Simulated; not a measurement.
# Sb4O8, r2SCAN: a self-consistent calculation at fixed positions

Program: an electronic-structure code (development build), plane waves with its own PAW datasets. The cell is strained, with displaced atoms. It was generated, and needn't be a real material.

## Input

Lengths are in Å, energies in eV and positions fractional. Keys for the starting density, mixing and convergence are left out.

```yaml
crystal:
  lattice:
    - [-0.105066, 5.021522, 0.067969]
    - [6.095335, -2.641778, -0.079348]
    - [1.398843, -0.102694, -5.49547]
  atoms:
    - { symbol: Sb, position: [0.455349, 0.479909, 0.984759] }
    - { symbol: Sb, position: [0.997173, 0.498127, 0.4898] }
    - { symbol: Sb, position: [0.289464, 0.008171, 0.743428] }
    - { symbol: Sb, position: [0.683935, 0.007405, 0.250952] }
    - { symbol: O, position: [0.266751, 0.41007, 0.321021] }
    - { symbol: O, position: [0.839635, 0.596309, 0.182677] }
    - { symbol: O, position: [0.773051, 0.605709, 0.671253] }
    - { symbol: O, position: [0.150143, 0.403203, 0.809239] }
    - { symbol: O, position: [0.508819, 0.175505, 0.022061] }
    - { symbol: O, position: [0.312274, 0.810671, 0.44129] }
    - { symbol: O, position: [0.471163, 0.829682, 0.96624] }
    - { symbol: O, position: [0.671418, 0.189895, 0.526818] }
kpoints:
  mp_grid: { grid: [4, 3, 4], shift: [0.0, 0.0, 0.5] }
magnetization:
  spin_polarized: false
scf:
  occupations: { method: fermi_dirac }
  lower_state_search: "off"
hamiltonian:
  pseudopotentials: { kind: paw }
  xc: r2scan
basis:
  ecutwfc: 500
```

## Result

- Free energy: -30540.0913 eV per cell, -2545.0076 eV per atom (its zero depends on the PAW datasets)
- Energy extrapolated to zero smearing: -30540.0913 eV per cell
- Valence electrons: 108
- k-points at the start of the run: 24
- Spin: not polarised

Electrons near each atom are the smooth valence density's integral over a sphere (radii in Å: Sb 1.40, O 0.95). The spheres may overlap, only waves up to 11 Å⁻¹ are summed, and the values aren't ionic charges.

| Atom | Electrons |
|---|---|
| Sb 1 | 13.62 |
| Sb 2 | 13.77 |
| Sb 3 | 13.11 |
| Sb 4 | 13.33 |
| O 5 | 5.73 |
| O 6 | 5.70 |
| O 7 | 5.69 |
| O 8 | 5.92 |
| O 9 | 5.83 |
| O 10 | 5.83 |
| O 11 | 5.75 |
| O 12 | 5.82 |

Long-wave Fourier components of the smooth valence density, as the integral over the cell of the density times exp(-iG·r), in electrons:

| h k l | d, Å | Re | Im |
|---|---|---|---|
| 0 1 0 | 5.842 | -8.88 | -2.46 |
| 0 0 1 | 5.483 | -1.11 | -0.39 |
| 1 -1 0 | 4.669 | -17.9 | -0.84 |
| 0 1 1 | 4.625 | 2.53 | -1.50 |
| 1 0 0 | 4.553 | -15.6 | -4.13 |
| 1 -1 -1 | 3.798 | 5.69 | -1.75 |
| 1 0 1 | 3.639 | -6.95 | -1.76 |
| 0 1 -1 | 3.572 | -0.07 | -0.94 |
| 1 0 -1 | 3.381 | -36.6 | -4.29 |
| 1 -1 1 | 3.353 | 34.6 | 5.59 |
| 1 -2 0 | 3.129 | -18.1 | -0.90 |
| 1 1 0 | 3.026 | -17.1 | 3.79 |
| 1 -2 -1 | 3.018 | -29.9 | -1.56 |
| 0 2 0 | 2.921 | 28.6 | 0.53 |

This state isn't known to be the ground state.
